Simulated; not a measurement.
# Bi2Co2, PBE +U: a self-consistent calculation at fixed positions

Program: an electronic-structure code (development build), plane waves with its own PAW datasets. The cell is a known structure type with other elements put in, at an estimated volume. It was generated, and needn't be a real material.

## Input

Lengths are in Å, energies in eV and positions fractional. Keys for the starting density, mixing and convergence are left out.

```yaml
crystal:
  lattice:
    - [6.07834782, 0.0, 0.0]
    - [0.0, 3.03917391, 0.0]
    - [0.0, 0.0, 3.91276998]
  atoms:
    - { symbol: Bi, position: [0.0, 0.0, 0.0] }
    - { symbol: Bi, position: [0.5, 0.0, 0.0] }
    - { symbol: Co, position: [0.25, 0.5, 0.5] }
    - { symbol: Co, position: [0.75, 0.5, 0.5] }
kpoints:
  mp_grid: { grid: [3, 6, 5], shift: [0.0, 0.5, 0.5] }
magnetization:
  spin_polarized: false
scf:
  occupations: { method: cold, width: 0.0667 }
hamiltonian:
  pseudopotentials: { kind: paw }
  xc: pbe
  hubbard:
    projectors: all-electron-ortho-atomic
    sites: [{ species: Co, l: d, u_eff: 2.19 }]
basis:
  ecutwfc: 420
```

## Result

- Free energy: -35039.0731 eV per cell, -8759.7683 eV per atom (its zero depends on the PAW datasets)
- Energy extrapolated to zero smearing: -35039.0737 eV per cell
- Valence electrons: 64
- k-points at the start of the run: 18
- Spin: not polarised

Electrons near each atom are the smooth valence density's integral over a sphere (radii in Å: Bi 1.40, Co 1.39). The spheres may overlap, only waves up to 11 Å⁻¹ are summed, and the values aren't ionic charges.

| Atom | Electrons |
|---|---|
| Bi 1 | 12.89 |
| Bi 2 | 12.89 |
| Co 3 | 16.50 |
| Co 4 | 16.50 |

Eigenvalues of the Hubbard occupation matrices (for one spin):

- Co 3 3d: 0.68 0.80 0.81 0.88 0.91
- Co 4 3d: 0.68 0.80 0.81 0.88 0.91

Long-wave Fourier components of the smooth valence density, as its integral over the cell times exp(-iG·r), in electrons:

| h k l | d, Å | Re | Im |
|---|---|---|---|
| 0 0 1 | 3.913 | -8.40 | 0.00 |
| 0 1 0 | 3.039 | -9.49 | 0.00 |
| 2 0 0 | 3.039 | -9.48 | 0.00 |
| 0 1 1 | 2.400 | 34.0 | 0.00 |
| 0 1 -1 | 2.400 | 34.0 | 0.00 |
| 2 0 1 | 2.400 | 34.0 | 0.00 |
| 2 0 -1 | 2.400 | 34.0 | 0.00 |
| 2 1 0 | 2.149 | 30.4 | 0.00 |
| 2 -1 0 | 2.149 | 30.4 | 0.00 |
| 0 0 2 | 1.956 | 27.1 | 0.00 |
| 2 1 1 | 1.884 | -10.5 | 0.00 |
| 2 1 -1 | 1.884 | -10.5 | 0.00 |
| 2 -1 1 | 1.884 | -10.5 | 0.00 |
| 2 -1 -1 | 1.884 | -10.5 | 0.00 |

This state isn't known to be the ground state.
